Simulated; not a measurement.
# Ag2As2Se4, a composed functional: a self-consistent calculation at fixed positions

Program: an electronic-structure code (development build), plane waves with its own PAW datasets. The cell is strained, with displaced atoms. It was generated, and needn't be a real material.

## Input

Lengths are in Å, energies in eV and positions fractional. Keys for the starting density, mixing and convergence are left out.

```yaml
crystal:
  lattice:
    - [5.889541, 3.271188, 0.115012]
    - [-2.005056, 3.343718, 0.093738]
    - [-1.965664, 1.325093, 6.944764]
  atoms:
    - { symbol: Ag, position: [0.301321, 0.307071, 0.516034] }
    - { symbol: Ag, position: [0.733882, 0.831828, 0.460192] }
    - { symbol: As, position: [0.041948, 0.029588, 0.00524] }
    - { symbol: As, position: [0.460436, 0.489146, 0.013732] }
    - { symbol: Se, position: [0.081364, 0.657139, 0.79157] }
    - { symbol: Se, position: [0.641884, 0.179117, 0.756948] }
    - { symbol: Se, position: [0.358043, 0.892629, 0.210729] }
    - { symbol: Se, position: [0.877142, 0.432562, 0.158952] }
kpoints:
  mp_grid: { grid: [3, 5, 3], shift: [0.0, 0.0, 0.0] }
magnetization:
  spin_polarized: false
scf:
  occupations: { method: cold, width: 0.0193 }
  lower_state_search: "off"
hamiltonian:
  pseudopotentials: { kind: paw }
  xc: { exchange: rpw86, correlation: pbe }
basis:
  ecutwfc: 420
```

## Result

- Free energy: -47058.8837 eV per cell, -5882.3605 eV per atom (its zero depends on the PAW datasets)
- Energy extrapolated to zero smearing: -47058.8836 eV per cell
- Valence electrons: 132
- k-points at the start of the run: 23
- Spin: not polarised

Electrons near each atom are the smooth valence density's integral over a sphere (radii in Å: Ag 1.40, As 1.40, Se 1.40). The spheres may overlap, only waves up to 11 Å⁻¹ are summed, and the values aren't ionic charges.

| Atom | Electrons |
|---|---|
| Ag 1 | 17.90 |
| Ag 2 | 17.84 |
| As 3 | 14.16 |
| As 4 | 13.77 |
| Se 5 | 15.04 |
| Se 6 | 14.87 |
| Se 7 | 15.16 |
| Se 8 | 15.01 |

Long-wave Fourier components of the smooth valence density, as the integral over the cell of the density times exp(-iG·r), in electrons:

| h k l | d, Å | Re | Im |
|---|---|---|---|
| 0 0 1 | 6.908 | 8.95 | -1.80 |
| 1 0 0 | 6.680 | -2.41 | -2.89 |
| 1 0 -1 | 5.138 | 14.0 | -8.88 |
| 1 0 1 | 4.525 | 11.0 | -1.86 |
| 0 1 1 | 3.796 | 1.47 | -3.08 |
| 0 1 0 | 3.701 | -1.24 | -2.00 |
| 0 0 2 | 3.454 | 9.84 | -8.07 |
| 1 -1 -1 | 3.389 | -19.2 | -7.57 |
| 2 0 0 | 3.340 | -4.13 | 6.82 |
| 1 1 0 | 3.249 | -3.30 | 12.0 |
| 1 0 -2 | 3.240 | 0.72 | -7.08 |
| 1 -1 0 | 3.225 | 1.73 | -4.98 |
| 1 1 1 | 3.218 | -1.52 | -11.4 |
| 2 0 -1 | 3.168 | 2.60 | -6.16 |

This state isn't known to be the ground state.
